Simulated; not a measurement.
# Bi4Br2Au2, revPBE0: a self-consistent calculation at fixed positions

Program: an electronic-structure code (development build), plane waves with its own PAW datasets. The cell is a known structure type with other elements put in, at an estimated volume. It was generated, and needn't be a real material.

## Input

Lengths are in Å, energies in eV and positions fractional. Keys for the starting density, mixing and convergence are left out.

```yaml
crystal:
  lattice:
    - [4.546716, 0.0, 0.0]
    - [0.0, 4.546716, 0.0]
    - [0.0, 0.0, 9.740564]
  atoms:
    - { symbol: Bi, position: [0.25, 0.25, 0.8174] }
    - { symbol: Bi, position: [0.75, 0.75, 0.1826] }
    - { symbol: Br, position: [0.75, 0.75, 0.7617] }
    - { symbol: Br, position: [0.25, 0.25, 0.2383] }
    - { symbol: Bi, position: [0.75, 0.25, 0.5] }
    - { symbol: Bi, position: [0.25, 0.75, 0.5] }
    - { symbol: Au, position: [0.75, 0.25, 0.0] }
    - { symbol: Au, position: [0.25, 0.75, 0.0] }
kpoints:
  mp_grid: { grid: [3, 3, 1], shift: [0, 0, 0] }
magnetization:
  spin_polarized: false
scf:
  occupations: { method: fermi_dirac }
hamiltonian:
  pseudopotentials: { kind: paw }
  xc: revpbe0
basis:
  ecutwfc: 420
```

## Result

The hybrid ran on the mesh above. Its free energy and density were then corrected to a 4×4×2 mesh, by adding the change that a revPBE run showed between the two meshes.

- Free energy: -81509.5537 eV per cell, -10188.6942 eV per atom (its zero depends on the PAW datasets)
- Valence electrons: 112
- k-points at the start of the run: 3
- Spin: not polarised

Electrons near each atom are the smooth valence density's integral over a sphere (radii in Å: Bi 1.40, Br 1.40, Au 1.40). The spheres may overlap, only waves up to 11 Å⁻¹ are summed, and the values aren't ionic charges.

| Atom | Electrons |
|---|---|
| Bi 1 | 12.71 |
| Bi 2 | 12.71 |
| Br 3 | 6.07 |
| Br 4 | 6.07 |
| Bi 5 | 12.72 |
| Bi 6 | 12.72 |
| Au 7 | 17.85 |
| Au 8 | 17.85 |

Long-wave Fourier components of the smooth valence density, as its integral over the cell times exp(-iG·r), in electrons:

| h k l | d, Å | Re | Im |
|---|---|---|---|
| 0 0 1 | 9.741 | 20.6 | 0.00 |
| 0 0 2 | 4.870 | 29.2 | 0.00 |
| 0 1 1 | 4.120 | 9.99 | 0.00 |
| 0 1 -1 | 4.120 | -9.99 | 0.00 |
| 1 0 1 | 4.120 | 9.99 | 0.00 |
| 1 0 -1 | 4.120 | -9.99 | 0.00 |
| 0 1 2 | 3.324 | 11.9 | 0.00 |
| 0 1 -2 | 3.324 | -11.9 | 0.00 |
| 1 0 2 | 3.324 | 11.9 | 0.00 |
| 1 0 -2 | 3.324 | -11.9 | 0.00 |
| 0 0 3 | 3.247 | -9.60 | 0.00 |
| 1 1 0 | 3.215 | 18.3 | 0.00 |
| 1 -1 0 | 3.215 | -18.3 | 0.00 |
| 1 1 1 | 3.053 | 0.91 | 0.00 |

This state isn't known to be the ground state.
